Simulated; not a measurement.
# In3TlAu2Ca2, a composed functional: a self-consistent calculation at fixed positions

Program: an electronic-structure code (development build), plane waves with its own PAW datasets. The cell is a crystal's, with a point defect. It was generated, and needn't be a real material.

## Input

Lengths are in Å, energies in eV and positions fractional. Keys for the starting density, mixing and convergence are left out.

```yaml
crystal:
  lattice:
    - [4.376535, 0.087092, -0.028295]
    - [2.085708, -5.346762, -0.245525]
    - [0.047104, -0.327084, -7.787908]
  atoms:
    - { symbol: In, position: [0.446034, 0.314185, 0.952446] }
    - { symbol: In, position: [0.661923, 0.664472, 0.451599] }
    - { symbol: In, position: [0.662981, 0.70605, 0.03882] }
    - { symbol: Tl, position: [0.346564, 0.229248, 0.552864] }
    - { symbol: Au, position: [0.818747, 0.332589, 0.735358] }
    - { symbol: Au, position: [0.293648, 0.577259, 0.285062] }
    - { symbol: Ca, position: [0.102717, 0.900132, 0.731791] }
    - { symbol: Ca, position: [0.911534, 0.144885, 0.262313] }
kpoints:
  mp_grid: { grid: [5, 4, 3], shift: [0.0, 0.5, 0.5] }
magnetization:
  spin_polarized: false
scf:
  occupations: { method: fermi_dirac }
  lower_state_search: "off"
hamiltonian:
  pseudopotentials: { kind: paw }
  xc: { exchange: r2scan, correlation: pbesol }
basis:
  ecutwfc: 500
```

## Result

- Free energy: -58340.2604 eV per cell, -7292.5326 eV per atom (its zero depends on the PAW datasets)
- Energy extrapolated to zero smearing: -58340.2099 eV per cell
- Valence electrons: 110
- k-points at the start of the run: 30
- Spin: not polarised

Electrons near each atom are the smooth valence density's integral over a sphere (radii in Å: In 1.40, Tl 1.40, Au 1.40, Ca 1.40). The spheres may overlap, only waves up to 11 Å⁻¹ are summed, and the values aren't ionic charges.

| Atom | Electrons |
|---|---|
| In 1 | 11.69 |
| In 2 | 11.81 |
| In 3 | 11.50 |
| Tl 4 | 11.61 |
| Au 5 | 18.30 |
| Au 6 | 18.19 |
| Ca 7 | 8.73 |
| Ca 8 | 8.44 |

Long-wave Fourier components of the smooth valence density, as its integral over the cell times exp(-iG·r), in electrons:

| h k l | d, Å | Re | Im |
|---|---|---|---|
| 0 0 1 | 7.766 | -6.70 | 1.23 |
| 0 1 0 | 5.373 | -22.2 | -8.82 |
| 0 1 1 | 4.606 | 20.8 | 9.65 |
| 0 1 -1 | 4.252 | -20.2 | -7.40 |
| 1 0 0 | 4.108 | -10.5 | 4.24 |
| 1 1 0 | 3.996 | 13.5 | -5.50 |
| 0 0 2 | 3.883 | -9.77 | 3.68 |
| 1 0 -1 | 3.660 | 6.58 | -1.74 |
| 1 1 1 | 3.621 | 12.4 | 4.56 |
| 1 0 1 | 3.604 | -14.9 | 13.2 |
| 1 1 -1 | 3.489 | -9.07 | 5.38 |
| 0 1 2 | 3.283 | -3.08 | -0.67 |
| 0 1 -2 | 3.027 | 4.11 | 14.4 |
| 1 1 2 | 2.850 | -40.8 | 7.92 |

This state isn't known to be the ground state.
